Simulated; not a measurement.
# Se6Zr, PBE: a self-consistent calculation at fixed positions

Program: an electronic-structure code (development build), plane waves with its own PAW datasets. The cell is a crystal's, with a point defect. It was generated, and needn't be a real material.

## Input

Lengths are in Å, energies in eV and positions fractional. Keys for the starting density, mixing and convergence are left out.

```yaml
crystal:
  lattice:
    - [5.369202, 0.138125, -0.024465]
    - [0.095696, 3.749275, -0.03455]
    - [-1.262283, -0.11768, 9.200921]
  atoms:
    - { symbol: Se, position: [0.709273, 0.271709, 0.570716] }
    - { symbol: Se, position: [0.236432, 0.712279, 0.460944] }
    - { symbol: Zr, position: [0.268892, 0.275885, 0.663255] }
    - { symbol: Se, position: [0.468513, 0.312798, 0.160634] }
    - { symbol: Se, position: [0.531636, 0.656605, 0.808634] }
    - { symbol: Se, position: [0.918871, 0.305525, 0.173349] }
    - { symbol: Se, position: [0.112536, 0.817735, 0.868522] }
kpoints:
  mp_grid: { grid: [4, 5, 2], shift: [0.0, 0.5, 0.5] }
magnetization:
  spin_polarized: false
scf:
  occupations: { method: fermi_dirac }
  lower_state_search: "off"
hamiltonian:
  pseudopotentials: { kind: paw }
  xc: pbe
basis:
  ecutwfc: 420
```

## Result

- Free energy: -36999.2470 eV per cell, -5285.6067 eV per atom (its zero depends on the PAW datasets)
- Energy extrapolated to zero smearing: -36999.1526 eV per cell
- Valence electrons: 108
- k-points at the start of the run: 20
- Spin: not polarised

Electrons near each atom are the smooth valence density's integral over a sphere (radii in Å: Se 1.40, Zr 1.40). The spheres may overlap, only waves up to 11 Å⁻¹ are summed, and the values aren't ionic charges.

| Atom | Electrons |
|---|---|
| Se 1 | 14.84 |
| Se 2 | 14.94 |
| Zr 3 | 10.28 |
| Se 4 | 14.70 |
| Se 5 | 15.19 |
| Se 6 | 14.69 |
| Se 7 | 14.93 |

Long-wave Fourier components of the smooth valence density, as its integral over the cell times exp(-iG·r), in electrons:

| h k l | d, Å | Re | Im |
|---|---|---|---|
| 0 0 1 | 9.194 | -3.25 | 11.2 |
| 1 0 0 | 5.311 | -8.01 | -11.8 |
| 1 0 -1 | 4.905 | -3.05 | 9.14 |
| 0 0 2 | 4.597 | -8.03 | -12.2 |
| 1 0 1 | 4.344 | 8.76 | -4.19 |
| 0 1 0 | 3.745 | -16.3 | -8.74 |
| 1 0 -2 | 3.744 | -11.0 | -10.4 |
| 0 1 -1 | 3.491 | 23.8 | -0.94 |
| 0 1 1 | 3.446 | -20.8 | 6.65 |
| 1 0 2 | 3.258 | 22.8 | 3.08 |
| 1 1 0 | 3.133 | 34.0 | 1.03 |
| 0 0 3 | 3.065 | -44.7 | 5.58 |
| 1 1 -1 | 3.058 | -11.1 | -10.3 |
| 1 -1 0 | 2.994 | -12.4 | -6.90 |

This state isn't known to be the ground state.
